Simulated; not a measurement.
# Ge6Dy10, PBE: a self-consistent calculation at fixed positions

Program: an electronic-structure code (development build), plane waves with its own PAW datasets. The cell is disordered. It was generated, and needn't be a real material.

## Input

Lengths are in Å, energies in eV and positions fractional. Keys for the starting density, mixing and convergence are left out.

```yaml
crystal:
  lattice:
    - [7.619092, 0.807617, -0.185063]
    - [0.538731, 6.828243, -0.822206]
    - [1.375118, 0.19701, 7.839127]
  atoms:
    - { symbol: Ge, position: [0.702146, 0.062328, 0.448923] }
    - { symbol: Ge, position: [0.917477, 0.362462, 0.211037] }
    - { symbol: Ge, position: [0.398714, 0.998942, 0.12969] }
    - { symbol: Ge, position: [0.517217, 0.273888, 0.291082] }
    - { symbol: Ge, position: [0.945045, 0.177754, 0.6092] }
    - { symbol: Ge, position: [0.226383, 0.765435, 0.031906] }
    - { symbol: Dy, position: [0.483965, 0.639786, 0.491913] }
    - { symbol: Dy, position: [0.002927, 0.074967, 0.926597] }
    - { symbol: Dy, position: [0.207384, 0.391845, 0.639102] }
    - { symbol: Dy, position: [0.462243, 0.978466, 0.775008] }
    - { symbol: Dy, position: [0.850343, 0.716919, 0.587613] }
    - { symbol: Dy, position: [0.26512, 0.356693, 0.0336] }
    - { symbol: Dy, position: [0.55152, 0.605576, 0.113294] }
    - { symbol: Dy, position: [0.926169, 0.638655, 0.956298] }
    - { symbol: Dy, position: [0.149441, 0.897218, 0.373642] }
    - { symbol: Dy, position: [0.616768, 0.369761, 0.757233] }
kpoints:
  mp_grid: { grid: [3, 3, 3], shift: [0.0, 0.5, 0.5] }
magnetization:
  spin_polarized: false
scf:
  occupations: { method: fermi_dirac }
  lower_state_search: "off"
hamiltonian:
  pseudopotentials: { kind: paw }
  xc: pbe
basis:
  ecutwfc: 420
```

## Result

- Free energy: -131787.3745 eV per cell, -8236.7109 eV per atom (its zero depends on the PAW datasets)
- Energy extrapolated to zero smearing: -131784.0032 eV per cell
- Valence electrons: 284
- k-points at the start of the run: 14
- Spin: not polarised

Electrons near each atom are the smooth valence density's integral over a sphere (radii in Å: Ge 1.40, Dy 1.40). The spheres may overlap, only waves up to 11 Å⁻¹ are summed, and the values aren't ionic charges.

| Atom | Electrons |
|---|---|
| Ge 1 | 12.98 |
| Ge 2 | 12.81 |
| Ge 3 | 13.26 |
| Ge 4 | 13.02 |
| Ge 5 | 13.17 |
| Ge 6 | 13.32 |
| Dy 7 | 18.13 |
| Dy 8 | 18.04 |
| Dy 9 | 18.02 |
| Dy 10 | 18.06 |
| Dy 11 | 18.02 |
| Dy 12 | 18.19 |
| Dy 13 | 18.20 |
| Dy 14 | 18.09 |
| Dy 15 | 18.05 |
| Dy 16 | 18.13 |

Long-wave Fourier components of the smooth valence density, as its integral over the cell times exp(-iG·r), in electrons:

| h k l | d, Å | Re | Im |
|---|---|---|---|
| 0 0 1 | 7.822 | 10.2 | 10.1 |
| 1 0 0 | 7.424 | -9.33 | -12.0 |
| 0 1 0 | 6.738 | -8.75 | -3.34 |
| 1 0 1 | 5.905 | -6.98 | -13.1 |
| 1 1 0 | 5.574 | 10.0 | -11.8 |
| 0 1 -1 | 5.409 | -18.1 | -0.13 |
| 1 0 -1 | 4.982 | 19.2 | -37.8 |
| 0 1 1 | 4.848 | -0.83 | -2.11 |
| 1 1 1 | 4.617 | -24.1 | -32.8 |
| 1 -1 0 | 4.557 | 11.6 | -8.72 |
| 1 1 -1 | 4.465 | -1.75 | 7.44 |
| 1 -1 1 | 4.284 | -14.2 | -9.25 |
| 0 0 2 | 3.911 | 28.2 | -26.2 |
| 1 0 2 | 3.729 | 24.8 | -4.09 |

This state isn't known to be the ground state.
